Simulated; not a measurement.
# CoS4SnCu2, a composed functional: a self-consistent calculation at fixed positions

Program: an electronic-structure code (development build), plane waves with its own PAW datasets. The cell is a known structure type with other elements put in, at an estimated volume. It was generated, and needn't be a real material.

## Input

Lengths are in Å, energies in eV and positions fractional. Keys for the starting density, mixing and convergence are left out.

```yaml
crystal:
  lattice:
    - [0.0, 5.452882, 0.0]
    - [5.452882, 0.0, 0.0]
    - [2.726441, 2.726441, -5.442972]
  atoms:
    - { symbol: Co, position: [0.0, 0.0, 0.0] }
    - { symbol: S, position: [0.3702, 0.3702, 0.7384] }
    - { symbol: S, position: [0.6298, 0.1086, 0.2616] }
    - { symbol: S, position: [0.8914, 0.8914, 0.7384] }
    - { symbol: S, position: [0.1086, 0.6298, 0.2616] }
    - { symbol: Sn, position: [0.5, 0.5, 0.0] }
    - { symbol: Cu, position: [0.75, 0.25, 0.5] }
    - { symbol: Cu, position: [0.25, 0.75, 0.5] }
kpoints:
  mp_grid: { grid: [4, 4, 4], shift: [0.0, 0.0, 0.0] }
magnetization:
  spin_polarized: false
scf:
  occupations: { method: tetrahedron }
  lower_state_search: "off"
hamiltonian:
  pseudopotentials: { kind: paw }
  xc: { exchange: rpbe, correlation: lda }
basis:
  ecutwfc: 420
```

## Result

- Free energy: -28265.9135 eV per cell, -3533.2392 eV per atom (its zero depends on the PAW datasets)
- Valence electrons: 93
- k-points at the start of the run: 13
- Spin: not polarised

Electrons near each atom are the smooth valence density's integral over a sphere (radii in Å: Co 1.39, S 1.32, Sn 1.40, Cu 1.40). The spheres may overlap, only waves up to 11 Å⁻¹ are summed, and the values aren't ionic charges.

| Atom | Electrons |
|---|---|
| Co 1 | 16.56 |
| S 2 | 5.47 |
| S 3 | 5.47 |
| S 4 | 5.47 |
| S 5 | 5.47 |
| Sn 6 | 12.35 |
| Cu 7 | 18.71 |
| Cu 8 | 18.71 |

Long-wave Fourier components of the smooth valence density, as its integral over the cell times exp(-iG·r), in electrons:

| h k l | d, Å | Re | Im |
|---|---|---|---|
| 0 0 1 | 5.443 | -9.29 | 0.00 |
| 0 1 0 | 4.875 | 4.86 | 0.00 |
| 0 1 1 | 4.875 | 4.86 | 0.00 |
| 1 0 0 | 4.875 | 4.86 | 0.00 |
| 1 0 1 | 4.875 | 4.86 | 0.00 |
| 1 1 1 | 3.856 | -8.34 | 0.00 |
| 1 -1 0 | 3.856 | -8.34 | 0.00 |
| 1 1 0 | 3.146 | 51.1 | 11.5 |
| 1 1 2 | 3.146 | 51.1 | -11.5 |
| 1 -1 1 | 3.146 | 51.1 | 11.5 |
| 1 -1 -1 | 3.146 | 51.1 | -11.5 |
| 0 1 2 | 3.021 | 3.98 | 0.00 |
| 0 1 -1 | 3.021 | 3.98 | 0.00 |
| 1 0 2 | 3.021 | 3.98 | 0.00 |

This state isn't known to be the ground state.
